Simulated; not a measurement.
# Ge2Mn6C2, PBE: a self-consistent calculation at fixed positions

Program: an electronic-structure code (development build), plane waves with its own PAW datasets. The cell matches entry 1534293 of the Crystallography Open Database, at 1.010 times its volume per atom.

## Input

Lengths are in Å, energies in eV and positions fractional. Keys for the starting density, mixing and convergence are left out.

```yaml
crystal:
  lattice:
    - [0.0, 5.397072, 0.0]
    - [5.397072, 0.0, 0.0]
    - [2.698536, 2.698536, -4.046801]
  atoms:
    - { symbol: Ge, position: [0.75, 0.25, 0.5] }
    - { symbol: Ge, position: [0.25, 0.75, 0.5] }
    - { symbol: Mn, position: [0.7, 0.2, 0.0] }
    - { symbol: Mn, position: [0.2, 0.3, 0.0] }
    - { symbol: Mn, position: [0.3, 0.8, 0.0] }
    - { symbol: Mn, position: [0.8, 0.7, 0.0] }
    - { symbol: C, position: [0.0, 0.0, 0.0] }
    - { symbol: C, position: [0.5, 0.5, 0.0] }
    - { symbol: Mn, position: [0.25, 0.25, 0.5] }
    - { symbol: Mn, position: [0.75, 0.75, 0.5] }
kpoints:
  mp_grid: { grid: [4, 4, 5], shift: [0.5, 0.5, 0.0] }
magnetization:
  spin_polarized: false
scf:
  occupations: { method: fermi_dirac }
  lower_state_search: "off"
hamiltonian:
  pseudopotentials: { kind: paw }
  xc: pbe
basis:
  ecutwfc: 420
```

## Result

- Free energy: -32484.6929 eV per cell, -3248.4693 eV per atom (its zero depends on the PAW datasets)
- Energy extrapolated to zero smearing: -32484.4029 eV per cell
- Valence electrons: 126
- k-points at the start of the run: 26
- Spin: not polarised

Electrons near each atom are the smooth valence density's integral over a sphere (radii in Å: Ge 1.40, Mn 1.40, C 1.06). The spheres may overlap, only waves up to 11 Å⁻¹ are summed, and the values aren't ionic charges.

| Atom | Electrons |
|---|---|
| Ge 1 | 13.12 |
| Ge 2 | 13.12 |
| Mn 3 | 15.09 |
| Mn 4 | 15.08 |
| Mn 5 | 15.09 |
| Mn 6 | 15.08 |
| C 7 | 4.18 |
| C 8 | 4.18 |
| Mn 9 | 14.90 |
| Mn 10 | 14.90 |

Long-wave Fourier components of the smooth valence density, as its integral over the cell times exp(-iG·r), in electrons:

| h k l | d, Å | Re | Im |
|---|---|---|---|
| 0 0 1 | 4.047 | 7.84 | 0.00 |
| 1 1 1 | 3.816 | 3.04 | 0.00 |
| 1 -1 0 | 3.816 | 3.04 | 0.00 |
| 1 1 0 | 2.776 | -0.86 | 0.00 |
| 1 1 2 | 2.776 | -0.86 | 0.00 |
| 1 -1 1 | 2.776 | -0.86 | 0.00 |
| 1 -1 -1 | 2.776 | -0.86 | 0.00 |
| 0 2 1 | 2.699 | 10.2 | 0.00 |
| 2 0 1 | 2.699 | 10.2 | 0.00 |
| 1 2 1 | 2.313 | 19.2 | 0.00 |
| 1 2 2 | 2.313 | 19.2 | 0.00 |
| 1 -2 0 | 2.313 | -19.2 | 0.00 |
| 1 -2 -1 | 2.313 | -19.2 | 0.00 |
| 2 1 1 | 2.313 | -19.2 | 0.00 |

This state isn't known to be the ground state.
